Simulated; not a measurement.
# SnHg2Cl6, r2SCAN: a self-consistent calculation at fixed positions

Program: an electronic-structure code (development build), plane waves with its own PAW datasets. The cell is a known structure type with other elements put in, at an estimated volume. It was generated, and needn't be a real material.

## Input

Lengths are in Å, energies in eV and positions fractional. Keys for the starting density, mixing and convergence are left out.

```yaml
crystal:
  lattice:
    - [0.0, 4.843428, 4.843428]
    - [4.843428, 0.0, 4.843428]
    - [4.843428, 4.843428, 0.0]
  atoms:
    - { symbol: Sn, position: [0.0, 0.0, 0.0] }
    - { symbol: Hg, position: [0.25, 0.25, 0.25] }
    - { symbol: Hg, position: [0.75, 0.75, 0.75] }
    - { symbol: Cl, position: [0.755, 0.245, 0.245] }
    - { symbol: Cl, position: [0.245, 0.755, 0.245] }
    - { symbol: Cl, position: [0.245, 0.755, 0.755] }
    - { symbol: Cl, position: [0.755, 0.245, 0.755] }
    - { symbol: Cl, position: [0.245, 0.245, 0.755] }
    - { symbol: Cl, position: [0.755, 0.755, 0.245] }
kpoints:
  mp_grid: { grid: [3, 3, 3], shift: [0.0, 0.0, 0.0] }
magnetization:
  spin_polarized: false
scf:
  occupations: { method: fermi_dirac, width: 0.0798 }
  lower_state_search: "off"
hamiltonian:
  pseudopotentials: { kind: paw }
  xc: r2scan
basis:
  ecutwfc: 500
```

## Result

- Free energy: -40201.5038 eV per cell, -4466.8338 eV per atom (its zero depends on the PAW datasets)
- Energy extrapolated to zero smearing: -40201.4680 eV per cell
- Valence electrons: 96
- k-points at the start of the run: 4
- Spin: not polarised

Electrons near each atom are the smooth valence density's integral over a sphere (radii in Å: Sn 1.40, Hg 1.40, Cl 1.28). The spheres may overlap, only waves up to 11 Å⁻¹ are summed, and the values aren't ionic charges.

| Atom | Electrons |
|---|---|
| Sn 1 | 12.47 |
| Hg 2 | 18.28 |
| Hg 3 | 18.28 |
| Cl 4 | 6.23 |
| Cl 5 | 6.23 |
| Cl 6 | 6.23 |
| Cl 7 | 6.23 |
| Cl 8 | 6.23 |
| Cl 9 | 6.23 |

Long-wave Fourier components of the smooth valence density, as its integral over the cell times exp(-iG·r), in electrons:

| h k l | d, Å | Re | Im |
|---|---|---|---|
| 0 0 1 | 5.593 | 12.5 | 0.00 |
| 0 1 0 | 5.593 | 12.5 | 0.00 |
| 1 0 0 | 5.593 | 12.5 | 0.00 |
| 1 1 1 | 5.593 | 12.5 | 0.00 |
| 0 1 1 | 4.843 | -11.1 | 0.00 |
| 1 0 1 | 4.843 | -11.1 | 0.00 |
| 1 1 0 | 4.843 | -11.1 | 0.00 |
| 1 2 1 | 3.425 | 28.1 | 0.00 |
| 2 1 1 | 3.425 | 28.1 | 0.00 |
| 0 1 -1 | 3.425 | 28.1 | 0.00 |
| 1 0 -1 | 3.425 | 28.1 | 0.00 |
| 1 1 2 | 3.425 | 28.1 | 0.00 |
| 1 -1 0 | 3.425 | 28.1 | 0.00 |
| 0 1 2 | 2.921 | 7.65 | 0.00 |

This state isn't known to be the ground state.
